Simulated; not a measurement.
# RhCe2In8, PBE: a self-consistent calculation at fixed positions

Program: an electronic-structure code (development build), plane waves with its own PAW datasets. The cell is strained, with displaced atoms. It was generated, and needn't be a real material.

## Input

Lengths are in Å, energies in eV and positions fractional. Keys for the starting density, mixing and convergence are left out.

```yaml
crystal:
  lattice:
    - [4.837156, -0.129176, -0.045669]
    - [-0.129176, 4.655658, 0.052388]
    - [-0.119843, 0.137474, 11.933685]
  atoms:
    - { symbol: Rh, position: [0.924058, 0.993753, 0.990428] }
    - { symbol: Ce, position: [0.017537, 0.984171, 0.3142] }
    - { symbol: Ce, position: [3.4e-05, 0.970968, 0.693213] }
    - { symbol: In, position: [0.512263, 0.997301, 0.493577] }
    - { symbol: In, position: [0.097659, 0.526751, 0.507096] }
    - { symbol: In, position: [0.490117, 0.009482, 0.124692] }
    - { symbol: In, position: [0.024454, 0.532883, 0.12035] }
    - { symbol: In, position: [0.527693, 0.010942, 0.896717] }
    - { symbol: In, position: [0.96843, 0.551144, 0.879442] }
    - { symbol: In, position: [0.449455, 0.556127, 0.294137] }
    - { symbol: In, position: [0.47499, 0.448092, 0.680971] }
kpoints:
  mp_grid: { grid: [4, 4, 2], shift: [0.0, 0.0, 0.0] }
magnetization:
  spin_polarized: false
scf:
  occupations: { method: fermi_dirac }
  lower_state_search: "off"
hamiltonian:
  pseudopotentials: { kind: paw }
  xc: pbe
basis:
  ecutwfc: 420
```

## Result

- Free energy: -64338.2326 eV per cell, -5848.9302 eV per atom (its zero depends on the PAW datasets)
- Energy extrapolated to zero smearing: -64337.9926 eV per cell
- Valence electrons: 145
- k-points at the start of the run: 20
- Spin: not polarised

Electrons near each atom are the smooth valence density's integral over a sphere (radii in Å: Rh 1.40, Ce 1.40, In 1.40). The spheres may overlap, only waves up to 11 Å⁻¹ are summed, and the values aren't ionic charges.

| Atom | Electrons |
|---|---|
| Rh 1 | 16.61 |
| Ce 2 | 9.40 |
| Ce 3 | 9.37 |
| In 4 | 11.51 |
| In 5 | 11.58 |
| In 6 | 11.57 |
| In 7 | 11.55 |
| In 8 | 11.83 |
| In 9 | 11.63 |
| In 10 | 11.56 |
| In 11 | 11.52 |

Long-wave Fourier components of the smooth valence density, as its integral over the cell times exp(-iG·r), in electrons:

| h k l | d, Å | Re | Im |
|---|---|---|---|
| 0 0 1 | 11.930 | 11.5 | -0.69 |
| 0 0 2 | 5.965 | 11.4 | -0.67 |
| 1 0 0 | 4.831 | 6.76 | -2.68 |
| 0 1 0 | 4.650 | 11.2 | 8.83 |
| 1 0 -1 | 4.507 | 20.8 | 11.5 |
| 1 0 1 | 4.449 | 8.24 | 17.2 |
| 0 1 1 | 4.365 | 20.1 | 0.77 |
| 0 1 -1 | 4.300 | 10.8 | 1.46 |
| 0 0 3 | 3.977 | 0.42 | 7.37 |
| 1 0 -2 | 3.789 | 17.6 | 2.59 |
| 1 0 2 | 3.721 | 6.63 | 8.61 |
| 0 1 2 | 3.707 | 13.4 | 5.60 |
| 0 1 -2 | 3.629 | 22.0 | -5.19 |
| 1 -1 0 | 3.445 | -11.9 | 6.26 |

This state isn't known to be the ground state.
